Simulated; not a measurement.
# In4Au2Ca2, a composed functional: a self-consistent calculation at fixed positions

Program: an electronic-structure code (development build), plane waves with its own PAW datasets. The cell matches entry 1510060 of the Crystallography Open Database, at 0.990 times its volume per atom.

## Input

Lengths are in Å, energies in eV and positions fractional. Keys for the starting density, mixing and convergence are left out.

```yaml
crystal:
  lattice:
    - [4.54887, 0.0, 0.0]
    - [2.274435, -5.356771, 0.0]
    - [0.0, 0.0, -7.572545]
  atoms:
    - { symbol: In, position: [0.36418, 0.27164, 0.94871] }
    - { symbol: In, position: [0.63582, 0.72836, 0.44871] }
    - { symbol: In, position: [0.63582, 0.72836, 0.05129] }
    - { symbol: In, position: [0.36418, 0.27164, 0.55129] }
    - { symbol: Au, position: [0.78843, 0.42314, 0.75] }
    - { symbol: Au, position: [0.21157, 0.57686, 0.25] }
    - { symbol: Ca, position: [0.07451, 0.85098, 0.75] }
    - { symbol: Ca, position: [0.92549, 0.14902, 0.25] }
kpoints:
  mp_grid: { grid: [3, 2, 2], shift: [0, 0, 0] }
magnetization:
  spin_polarized: false
scf:
  occupations: { method: fermi_dirac, width: 0.0422 }
hamiltonian:
  pseudopotentials: { kind: paw }
  xc:
    exchange: pbe
    correlation: pbe
    exx: [{ coeff: 0.382, omega: 1.083 }, { coeff: 0.075 }]
basis:
  ecutwfc: 420
```

## Result

The hybrid ran on the mesh above. Its free energy and density were then corrected to a 4×4×3 mesh, by adding the change that a PBE run showed between the two meshes.

- Free energy: -52356.4093 eV per cell, -6544.5512 eV per atom (its zero depends on the PAW datasets)
- Valence electrons: 110
- k-points at the start of the run: 8
- Spin: not polarised

Electrons near each atom are the smooth valence density's integral over a sphere (radii in Å: In 1.40, Au 1.40, Ca 1.40). The spheres may overlap, only waves up to 11 Å⁻¹ are summed, and the values aren't ionic charges.

| Atom | Electrons |
|---|---|
| In 1 | 11.52 |
| In 2 | 11.52 |
| In 3 | 11.52 |
| In 4 | 11.52 |
| Au 5 | 17.98 |
| Au 6 | 17.98 |
| Ca 7 | 8.42 |
| Ca 8 | 8.42 |

Long-wave Fourier components of the smooth valence density, as its integral over the cell times exp(-iG·r), in electrons:

| h k l | d, Å | Re | Im |
|---|---|---|---|
| 0 1 0 | 5.357 | -25.1 | 0.00 |
| 0 1 1 | 4.373 | 14.6 | 0.00 |
| 0 1 -1 | 4.373 | -14.6 | 0.00 |
| 1 0 0 | 4.187 | -5.63 | 0.00 |
| 1 1 0 | 4.187 | -5.63 | 0.00 |
| 0 0 2 | 3.786 | -12.2 | 0.00 |
| 1 0 1 | 3.664 | -12.3 | 0.00 |
| 1 0 -1 | 3.664 | 12.3 | 0.00 |
| 1 1 1 | 3.664 | 12.3 | 0.00 |
| 1 1 -1 | 3.664 | -12.3 | 0.00 |
| 0 1 2 | 3.092 | 11.2 | 0.00 |
| 0 1 -2 | 3.092 | 11.2 | 0.00 |
| 1 2 0 | 2.809 | 10.9 | 0.00 |
| 1 -1 0 | 2.809 | 10.9 | 0.00 |

This state isn't known to be the ground state.
